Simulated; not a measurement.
# Ba3NiHf2O9, BLYP: a self-consistent calculation at fixed positions

Program: an electronic-structure code (development build), plane waves with its own PAW datasets. The cell is disordered. It was generated, and needn't be a real material.

## Input

Lengths are in Å, energies in eV and positions fractional. Keys for the starting density, mixing and convergence are left out.

```yaml
crystal:
  lattice:
    - [6.092208, -0.207214, -0.498449]
    - [-0.485116, 6.407619, -0.069222]
    - [0.312458, 0.694666, 5.986042]
  atoms:
    - { symbol: Ba, position: [0.231552, 0.83286, 0.245769] }
    - { symbol: Ba, position: [0.396492, 0.278166, 0.524237] }
    - { symbol: Ba, position: [0.512154, 0.746273, 0.777075] }
    - { symbol: Ni, position: [0.937501, 0.242402, 0.684226] }
    - { symbol: Hf, position: [0.716457, 0.670138, 0.288673] }
    - { symbol: Hf, position: [0.597078, 0.20435, 0.032856] }
    - { symbol: O, position: [0.011837, 0.486436, 0.43593] }
    - { symbol: O, position: [0.627726, 0.985893, 0.418005] }
    - { symbol: O, position: [0.905478, 0.771442, 0.620699] }
    - { symbol: O, position: [0.076276, 0.174783, 0.993104] }
    - { symbol: O, position: [0.802977, 0.518321, 0.650542] }
    - { symbol: O, position: [0.175942, 0.432667, 0.969351] }
    - { symbol: O, position: [0.156727, 0.944054, 0.82462] }
    - { symbol: O, position: [0.394683, 0.498775, 0.136051] }
    - { symbol: O, position: [0.059155, 0.998269, 0.561791] }
kpoints:
  mp_grid: { grid: [3, 3, 3], shift: [0.5, 0.5, 0.5] }
magnetization:
  spin_polarized: false
scf:
  occupations: { method: fermi_dirac, width: 0.0612 }
  lower_state_search: "off"
hamiltonian:
  pseudopotentials: { kind: paw }
  xc: blyp
basis:
  ecutwfc: 420
```

## Result

- Free energy: -60350.3146 eV per cell, -4023.3543 eV per atom (its zero depends on the PAW datasets)
- Energy extrapolated to zero smearing: -60350.2384 eV per cell
- Valence electrons: 154
- k-points at the start of the run: 14
- Spin: not polarised

Electrons near each atom are the smooth valence density's integral over a sphere (radii in Å: Ba 1.40, Ni 1.38, Hf 1.40, O 0.95). The spheres may overlap, only waves up to 11 Å⁻¹ are summed, and the values aren't ionic charges.

| Atom | Electrons |
|---|---|
| Ba 1 | 7.53 |
| Ba 2 | 7.53 |
| Ba 3 | 7.55 |
| Ni 4 | 17.65 |
| Hf 5 | 23.88 |
| Hf 6 | 23.71 |
| O 7 | 5.54 |
| O 8 | 5.58 |
| O 9 | 5.54 |
| O 10 | 5.44 |
| O 11 | 5.58 |
| O 12 | 5.42 |
| O 13 | 5.49 |
| O 14 | 5.62 |
| O 15 | 5.56 |

Long-wave Fourier components of the smooth valence density, as its integral over the cell times exp(-iG·r), in electrons:

| h k l | d, Å | Re | Im |
|---|---|---|---|
| 0 1 0 | 6.358 | -3.70 | -11.0 |
| 1 0 0 | 6.079 | -1.23 | 25.3 |
| 0 0 1 | 6.002 | -0.87 | -3.26 |
| 1 -1 0 | 4.645 | 6.52 | -5.77 |
| 0 1 1 | 4.593 | 27.0 | -9.78 |
| 1 0 -1 | 4.320 | -32.6 | -35.5 |
| 1 0 1 | 4.224 | -12.3 | 16.5 |
| 1 1 0 | 4.179 | -5.01 | -10.8 |
| 0 1 -1 | 4.167 | -19.1 | -32.1 |
| 1 -1 -1 | 3.841 | 0.02 | 8.30 |
| 1 -1 1 | 3.526 | -24.5 | -12.0 |
| 1 1 1 | 3.510 | 28.6 | 34.0 |
| 1 1 -1 | 3.355 | 2.95 | 2.24 |
| 0 2 0 | 3.179 | -25.6 | -17.2 |

This state isn't known to be the ground state.
